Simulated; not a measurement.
# Ru6Zr6Si6, a composed functional: a self-consistent calculation at fixed positions

Program: an electronic-structure code (development build), plane waves with its own PAW datasets. The cell is strained, with displaced atoms. It was generated, and needn't be a real material.

## Input

Lengths are in Å, energies in eV and positions fractional. Keys for the starting density, mixing and convergence are left out.

```yaml
crystal:
  lattice:
    - [3.274844, 5.732991, -0.10994]
    - [-3.417452, 5.745587, 3.706763]
    - [-0.209093, -0.018756, 7.252783]
  atoms:
    - { symbol: Ru, position: [0.256788, 0.747644, 0.133111] }
    - { symbol: Ru, position: [0.240801, 0.742042, 0.644236] }
    - { symbol: Ru, position: [0.770388, 0.988284, 0.014569] }
    - { symbol: Ru, position: [0.762491, 4.4e-05, 0.483178] }
    - { symbol: Ru, position: [0.971009, 0.251273, 0.379205] }
    - { symbol: Ru, position: [0.996354, 0.23996, 0.889925] }
    - { symbol: Zr, position: [0.558846, 0.425762, 0.030171] }
    - { symbol: Zr, position: [0.578582, 0.43626, 0.537343] }
    - { symbol: Zr, position: [0.425737, 0.010274, 0.254507] }
    - { symbol: Zr, position: [0.447557, 0.999095, 0.79099] }
    - { symbol: Zr, position: [0.971302, 0.587015, 0.447219] }
    - { symbol: Zr, position: [0.005054, 0.580922, 0.949296] }
    - { symbol: Si, position: [0.006002, 0.009557, 0.259028] }
    - { symbol: Si, position: [0.002686, 0.008442, 0.756998] }
    - { symbol: Si, position: [0.334521, 0.325045, 0.334621] }
    - { symbol: Si, position: [0.328674, 0.355204, 0.810146] }
    - { symbol: Si, position: [0.679281, 0.640887, 0.185735] }
    - { symbol: Si, position: [0.665433, 0.662468, 0.668618] }
kpoints:
  mp_grid: { grid: [3, 3, 3], shift: [0.5, 0.0, 0.5] }
magnetization:
  spin_polarized: false
scf:
  occupations: { method: fermi_dirac, width: 0.0167 }
  lower_state_search: "off"
hamiltonian:
  pseudopotentials: { kind: paw }
  xc: { exchange: slater, correlation: lda }
basis:
  ecutwfc: 420
```

## Result

- Free energy: -62681.2799 eV per cell, -3482.2933 eV per atom (its zero depends on the PAW datasets)
- Energy extrapolated to zero smearing: -62681.2738 eV per cell
- Valence electrons: 192
- k-points at the start of the run: 14
- Spin: not polarised

Electrons near each atom are the smooth valence density's integral over a sphere (radii in Å: Ru 1.40, Zr 1.40, Si 1.40). The spheres may overlap, only waves up to 11 Å⁻¹ are summed, and the values aren't ionic charges.

| Atom | Electrons |
|---|---|
| Ru 1 | 15.44 |
| Ru 2 | 15.55 |
| Ru 3 | 15.49 |
| Ru 4 | 15.50 |
| Ru 5 | 15.58 |
| Ru 6 | 15.49 |
| Zr 7 | 10.35 |
| Zr 8 | 10.35 |
| Zr 9 | 10.26 |
| Zr 10 | 10.26 |
| Zr 11 | 10.33 |
| Zr 12 | 10.24 |
| Si 13 | 4.31 |
| Si 14 | 4.13 |
| Si 15 | 3.81 |
| Si 16 | 4.05 |
| Si 17 | 4.22 |
| Si 18 | 3.93 |

Long-wave Fourier components of the smooth valence density, as its integral over the cell times exp(-iG·r), in electrons:

| h k l | d, Å | Re | Im |
|---|---|---|---|
| 0 1 1 | 6.258 | 1.32 | -2.97 |
| 0 0 1 | 5.995 | 3.02 | -2.81 |
| 1 1 0 | 5.744 | 17.3 | 2.22 |
| 0 1 0 | 5.726 | 11.8 | 1.60 |
| 1 0 0 | 5.692 | 14.5 | 4.66 |
| 1 0 -1 | 4.962 | -5.40 | -5.18 |
| 1 1 1 | 4.799 | -1.76 | 1.04 |
| 1 -1 -1 | 3.797 | -0.76 | 1.70 |
| 1 2 1 | 3.751 | -0.29 | -3.75 |
| 1 1 -1 | 3.705 | -0.56 | 0.04 |
| 0 1 2 | 3.622 | 27.9 | -0.78 |
| 1 0 1 | 3.609 | 2.27 | -4.91 |
| 0 2 1 | 3.445 | 0.77 | 0.22 |
| 1 2 0 | 3.319 | -30.4 | 17.6 |

This state isn't known to be the ground state.
